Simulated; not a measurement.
# Se4TiZr, a composed functional: a self-consistent calculation at fixed positions

Program: an electronic-structure code (development build), plane waves with its own PAW datasets. The cell matches entry 1523424 of the Crystallography Open Database, at 1.011 times its volume per atom.

## Input

Lengths are in Å, energies in eV and positions fractional. Keys for the starting density, mixing and convergence are left out.

```yaml
crystal:
  lattice:
    - [6.121797, 0.0, 0.0]
    - [0.0, 3.68211, 0.0]
    - [0.0, 0.0, 6.222154]
  atoms:
    - { symbol: Se, position: [0.25, 0.0, 0.33] }
    - { symbol: Se, position: [0.75, 0.0, 0.67] }
    - { symbol: Ti, position: [0.0, 0.0, 0.0], spin: 1.0 }
    - { symbol: Se, position: [0.25, 0.5, 0.83] }
    - { symbol: Se, position: [0.75, 0.5, 0.17] }
    - { symbol: Zr, position: [0.0, 0.5, 0.5] }
kpoints:
  mp_grid: { grid: [2, 3, 2], shift: [0, 0, 0] }
magnetization:
  spin_polarized: true
scf:
  occupations: { method: gaussian, width: 0.0224 }
hamiltonian:
  pseudopotentials: { kind: paw }
  xc:
    exchange: pbe
    correlation: pbe
    exx: { coeff: 0.402, omega: 0.242 }
basis:
  ecutwfc: 420
```

## Result

The hybrid ran on the mesh above. Its free energy and density were then corrected to a 3×5×3 mesh, by adding the change that a PBE run showed between the two meshes.

- Free energy: -28580.4817 eV per cell, -4763.4136 eV per atom (its zero depends on the PAW datasets)
- Valence electrons: 88
- k-points at the start of the run: 8
- Spin: collinear, with every site's spin moment under 0.01 μB

Electrons near each atom are the smooth valence density's integral over a sphere (radii in Å: Se 1.40, Ti 1.40, Zr 1.40). The spheres may overlap, only waves up to 11 Å⁻¹ are summed, and the values aren't ionic charges.

| Atom | Electrons |
|---|---|
| Se 1 | 15.20 |
| Se 2 | 15.20 |
| Ti 3 | 10.69 |
| Se 4 | 15.15 |
| Se 5 | 15.15 |
| Zr 6 | 10.08 |

Long-wave Fourier components of the smooth valence density, as its integral over the cell times exp(-iG·r), in electrons:

| h k l | d, Å | Re | Im |
|---|---|---|---|
| 0 0 1 | 6.222 | 0.51 | 0.00 |
| 1 0 0 | 6.122 | 19.9 | 0.00 |
| 1 0 1 | 4.364 | 0.78 | 0.00 |
| 1 0 -1 | 4.364 | 0.87 | 0.00 |
| 0 1 0 | 3.682 | 1.04 | 0.00 |
| 0 1 1 | 3.169 | -8.22 | 0.00 |
| 0 1 -1 | 3.169 | -8.22 | 0.00 |
| 1 1 0 | 3.155 | 1.24 | 0.00 |
| 1 -1 0 | 3.155 | 1.24 | 0.00 |
| 0 0 2 | 3.111 | -10.6 | 0.00 |
| 2 0 0 | 3.061 | -31.0 | 0.00 |
| 1 1 1 | 2.814 | -24.6 | 0.00 |
| 1 1 -1 | 2.814 | 48.7 | 0.00 |
| 1 -1 1 | 2.814 | -24.6 | 0.00 |

This state isn't known to be the ground state.
